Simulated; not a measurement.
# S3SeNa6Au2, r2SCAN: a self-consistent calculation at fixed positions

Program: an electronic-structure code (development build), plane waves with its own PAW datasets. The cell is a crystal's, with a point defect. It was generated, and needn't be a real material.

## Input

Lengths are in Å, energies in eV and positions fractional. Keys for the starting density, mixing and convergence are left out.

```yaml
crystal:
  lattice:
    - [3.876658, 2.229748, 5.643878]
    - [-3.836723, 2.227163, 5.617512]
    - [0.017729, -4.448052, 5.627187]
  atoms:
    - { symbol: S, position: [0.157062, 0.131424, 0.160386] }
    - { symbol: S, position: [0.336463, 0.347685, 0.399505] }
    - { symbol: S, position: [0.813857, 0.928607, 0.870041] }
    - { symbol: Se, position: [0.667782, 0.627816, 0.627138] }
    - { symbol: Na, position: [0.0, 0.524923, 0.231885] }
    - { symbol: Na, position: [0.208122, 0.984984, 0.556403] }
    - { symbol: Na, position: [0.555127, 0.272643, 0.944632] }
    - { symbol: Na, position: [0.051476, 0.425422, 0.813509] }
    - { symbol: Na, position: [0.750682, 0.020902, 0.493189] }
    - { symbol: Na, position: [0.464666, 0.799502, 0.013274] }
    - { symbol: Au, position: [0.973133, 0.014805, 0.002168] }
    - { symbol: Au, position: [0.515449, 0.46599, 0.50586] }
kpoints:
  mp_grid: { grid: [3, 3, 3], shift: [0.0, 0.0, 0.0] }
magnetization:
  spin_polarized: false
scf:
  occupations: { method: cold, width: 0.0672 }
  lower_state_search: "off"
hamiltonian:
  pseudopotentials: { kind: paw }
  xc: r2scan
basis:
  ecutwfc: 500
```

## Result

- Free energy: -43465.5577 eV per cell, -3622.1298 eV per atom (its zero depends on the PAW datasets)
- Energy extrapolated to zero smearing: -43465.5577 eV per cell
- Valence electrons: 126
- k-points at the start of the run: 14
- Spin: not polarised

Electrons near each atom are the smooth valence density's integral over a sphere (radii in Å: S 1.32, Se 1.40, Na 1.40, Au 1.40). The spheres may overlap, only waves up to 11 Å⁻¹ are summed, and the values aren't ionic charges.

| Atom | Electrons |
|---|---|
| S 1 | 5.31 |
| S 2 | 5.38 |
| S 3 | 5.61 |
| Se 4 | 15.14 |
| Na 5 | 8.27 |
| Na 6 | 8.28 |
| Na 7 | 8.39 |
| Na 8 | 8.29 |
| Na 9 | 8.29 |
| Na 10 | 8.26 |
| Au 11 | 18.05 |
| Au 12 | 17.98 |

Long-wave Fourier components of the smooth valence density, as its integral over the cell times exp(-iG·r), in electrons:

| h k l | d, Å | Re | Im |
|---|---|---|---|
| 1 0 0 | 6.226 | -2.85 | 11.9 |
| 0 0 1 | 6.207 | -4.11 | 11.2 |
| 0 1 0 | 6.198 | -2.48 | -3.46 |
| 1 1 1 | 5.629 | 5.89 | 5.90 |
| 1 0 1 | 5.251 | 15.0 | -11.5 |
| 1 1 0 | 5.240 | 15.9 | -6.34 |
| 0 1 1 | 5.223 | 21.6 | -6.02 |
| 1 -1 0 | 3.857 | 32.2 | 1.58 |
| 1 0 -1 | 3.856 | 35.0 | 2.46 |
| 0 1 -1 | 3.854 | 27.9 | -0.69 |
| 2 1 1 | 3.579 | 13.9 | 11.4 |
| 1 1 2 | 3.567 | 12.9 | 3.16 |
| 1 2 1 | 3.560 | 12.9 | 3.30 |
| 1 -1 1 | 3.279 | -14.1 | 19.2 |

This state isn't known to be the ground state.
